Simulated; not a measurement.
# F3CrBa, LDA: a self-consistent calculation at fixed positions

Program: an electronic-structure code (development build), plane waves with its own PAW datasets. The cell is a known structure type with other elements put in, at an estimated volume. It was generated, and needn't be a real material.

## Input

Lengths are in Å, energies in eV and positions fractional. Keys for the starting density, mixing and convergence are left out.

```yaml
crystal:
  lattice:
    - [4.22417655, 0.0, 0.0]
    - [0.0, 4.22417655, 0.0]
    - [0.0, 0.0, 4.22417655]
  atoms:
    - { symbol: F, position: [0.0, 0.0, 0.5] }
    - { symbol: F, position: [0.5, 0.0, 0.0] }
    - { symbol: F, position: [0.0, 0.5, 0.0] }
    - { symbol: Cr, position: [0.5, 0.5, 0.5] }
    - { symbol: Ba, position: [0.0, 0.0, 0.0] }
kpoints:
  mp_grid: { grid: [4, 4, 4], shift: [0.0, 0.0, 0.0] }
magnetization:
  spin_polarized: false
scf:
  occupations: { method: fermi_dirac }
  lower_state_search: "off"
hamiltonian:
  pseudopotentials: { kind: paw }
  xc: lda
basis:
  ecutwfc: 420
```

## Result

- Free energy: -11476.8290 eV per cell, -2295.3658 eV per atom (its zero depends on the PAW datasets)
- Energy extrapolated to zero smearing: -11476.5293 eV per cell
- Valence electrons: 45
- k-points at the start of the run: 10
- Spin: not polarised

Electrons near each atom are the smooth valence density's integral over a sphere (radii in Å: F 0.96, Cr 1.40, Ba 1.40). The spheres may overlap, only waves up to 11 Å⁻¹ are summed, and the values aren't ionic charges.

| Atom | Electrons |
|---|---|
| F 1 | 6.80 |
| F 2 | 6.80 |
| F 3 | 6.80 |
| Cr 4 | 12.53 |
| Ba 5 | 8.32 |

Long-wave Fourier components of the smooth valence density, as its integral over the cell times exp(-iG·r), in electrons:

| h k l | d, Å | Re | Im |
|---|---|---|---|
| 0 0 1 | 4.224 | 1.05 | 0.00 |
| 0 1 0 | 4.224 | 1.05 | 0.00 |
| 1 0 0 | 4.224 | 1.05 | 0.00 |
| 0 1 1 | 2.987 | 7.46 | 0.00 |
| 0 1 -1 | 2.987 | 7.46 | 0.00 |
| 1 0 1 | 2.987 | 7.46 | 0.00 |
| 1 0 -1 | 2.987 | 7.46 | 0.00 |
| 1 1 0 | 2.987 | 7.46 | 0.00 |
| 1 -1 0 | 2.987 | 7.46 | 0.00 |
| 1 1 1 | 2.439 | -20.3 | 0.00 |
| 1 1 -1 | 2.439 | -20.3 | 0.00 |
| 1 -1 1 | 2.439 | -20.3 | 0.00 |
| 1 -1 -1 | 2.439 | -20.3 | 0.00 |
| 0 0 2 | 2.112 | 21.2 | 0.00 |

This state isn't known to be the ground state.
